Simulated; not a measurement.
# Sb, a composed functional: a self-consistent calculation at fixed positions

Program: an electronic-structure code (development build), plane waves with its own PAW datasets. The cell is a known structure type with other elements put in, at an estimated volume. It was generated, and needn't be a real material.

## Input

Lengths are in Å, energies in eV and positions fractional. Keys for the starting density, mixing and convergence are left out.

```yaml
crystal:
  lattice:
    - [-2.091986, 2.091986, 2.091986]
    - [2.091986, -2.091986, 2.091986]
    - [2.091986, 2.091986, -2.091986]
  atoms:
    - { symbol: Sb, position: [0.0, 0.0, 0.0] }
kpoints:
  mp_grid: { grid: [6, 6, 6], shift: [0.5, 0.5, 0.5] }
magnetization:
  spin_polarized: false
scf:
  occupations: { method: gaussian, width: 0.0265 }
  lower_state_search: "off"
hamiltonian:
  pseudopotentials: { kind: paw }
  xc:
    exchange: { pbe: { weight: 1.0, kappa: 0.62, mu: 0.2536 } }
    correlation: lyp
basis:
  ecutwfc: 420
```

## Result

- Free energy: -6502.9001 eV per cell, -6502.9001 eV per atom (its zero depends on the PAW datasets)
- Energy extrapolated to zero smearing: -6502.8998 eV per cell
- Valence electrons: 15
- k-points at the start of the run: 14
- Spin: not polarised

Electrons near each atom are the smooth valence density's integral over a sphere (radii in Å: Sb 1.40). The spheres may overlap, only waves up to 11 Å⁻¹ are summed, and the values aren't ionic charges.

| Atom | Electrons |
|---|---|
| Sb 1 | 12.82 |

Long-wave Fourier components of the smooth valence density, as its integral over the cell times exp(-iG·r), in electrons:

| h k l | d, Å | Re | Im |
|---|---|---|---|
| 0 0 1 | 2.958 | 8.70 | 0.00 |
| 0 1 0 | 2.958 | 8.70 | 0.00 |
| 0 1 -1 | 2.958 | 8.70 | 0.00 |
| 1 0 0 | 2.958 | 8.70 | 0.00 |
| 1 0 -1 | 2.958 | 8.70 | 0.00 |
| 1 -1 0 | 2.958 | 8.70 | 0.00 |
| 1 1 -1 | 2.092 | 6.16 | 0.00 |
| 1 -1 1 | 2.092 | 6.16 | 0.00 |
| 1 -1 -1 | 2.092 | 6.16 | 0.00 |
| 0 1 1 | 1.708 | 4.80 | 0.00 |
| 0 1 -2 | 1.708 | 4.80 | 0.00 |
| 0 2 -1 | 1.708 | 4.80 | 0.00 |
| 1 0 1 | 1.708 | 4.80 | 0.00 |
| 1 0 -2 | 1.708 | 4.80 | 0.00 |

This state isn't known to be the ground state.
